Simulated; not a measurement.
# Np2Cl8, PBE: a self-consistent calculation at fixed positions

Program: an electronic-structure code (development build), plane waves with its own PAW datasets. The cell matches entry 4031207 of the Crystallography Open Database, at 1.016 times its volume per atom.

## Input

Lengths are in Å, energies in eV and positions fractional. Keys for the starting density, mixing and convergence are left out.

```yaml
crystal:
  lattice:
    - [-4.147442, 4.147442, 3.748785]
    - [4.147442, -4.147442, 3.748785]
    - [4.147442, 4.147442, -3.748785]
  atoms:
    - { symbol: Np, position: [0.125, 0.875, 0.25] }
    - { symbol: Np, position: [0.875, 0.125, 0.75] }
    - { symbol: Cl, position: [0.354, 0.796, 0.558] }
    - { symbol: Cl, position: [0.796, 0.738, 0.442] }
    - { symbol: Cl, position: [0.738, 0.796, 0.942] }
    - { symbol: Cl, position: [0.796, 0.354, 0.058] }
    - { symbol: Cl, position: [0.646, 0.204, 0.442] }
    - { symbol: Cl, position: [0.204, 0.646, 0.942] }
    - { symbol: Cl, position: [0.262, 0.204, 0.058] }
    - { symbol: Cl, position: [0.204, 0.262, 0.558] }
kpoints:
  mp_grid: { grid: [3, 3, 3], shift: [0.0, 0.0, 0.0] }
magnetization:
  spin_polarized: true
  magnetic_field: -2.28
scf:
  occupations: { method: fermi_dirac }
hamiltonian:
  pseudopotentials: { kind: paw }
  xc: pbe
basis:
  ecutwfc: 420
```

## Result

- Free energy: -37781.6629 eV per cell, -3778.1663 eV per atom (its zero depends on the PAW datasets)
- Energy extrapolated to zero smearing: -37781.4847 eV per cell
- Valence electrons: 86
- k-points at the start of the run: 14 (the crystal's symmetry wasn't imposed)
- Spin: collinear
- Total spin moment of the cell: about -6.0 μB

Electrons near each atom are the smooth valence density's integral over a sphere (radii in Å: Np 1.40, Cl 1.28). The spheres may overlap, only waves up to 11 Å⁻¹ are summed, and the values aren't ionic charges. The spin moments are the program's own, from other spheres that don't overlap.

| Atom | Electrons | Spin moment, μB |
|---|---|---|
| Np 1 | 11.95 | -2.94 |
| Np 2 | 11.95 | -2.94 |
| Cl 3 | 6.22 | 0.06 |
| Cl 4 | 6.22 | 0.06 |
| Cl 5 | 6.22 | 0.06 |
| Cl 6 | 6.22 | 0.06 |
| Cl 7 | 6.22 | 0.06 |
| Cl 8 | 6.22 | 0.06 |
| Cl 9 | 6.22 | 0.06 |
| Cl 10 | 6.22 | 0.06 |

Long-wave Fourier components of the smooth valence density, as the integral over the cell of the density times exp(-iG·r), in electrons:

| h k l | d, Å | Re | Im |
|---|---|---|---|
| 0 1 0 | 5.562 | 14.5 | 0.00 |
| 0 1 -1 | 5.562 | -14.5 | 0.00 |
| 1 0 0 | 5.562 | 14.5 | 0.00 |
| 1 0 -1 | 5.562 | 14.5 | 0.00 |
| 1 -1 1 | 4.147 | -23.1 | 0.00 |
| 1 -1 -1 | 4.147 | 23.1 | 0.00 |
| 0 1 1 | 3.325 | 1.58 | 0.00 |
| 0 1 -2 | 3.325 | -1.59 | 0.00 |
| 1 0 1 | 3.325 | -1.58 | 0.00 |
| 1 0 -2 | 3.325 | -1.58 | 0.00 |
| 1 -2 0 | 3.325 | -1.58 | 0.00 |
| 1 -2 1 | 3.325 | -1.59 | 0.00 |
| 2 -1 0 | 3.325 | -1.58 | 0.00 |
| 2 -1 -1 | 3.325 | 1.58 | 0.00 |

This state isn't known to be the ground state. An open f shell has many self-consistent states, and a run often ends in a higher one.
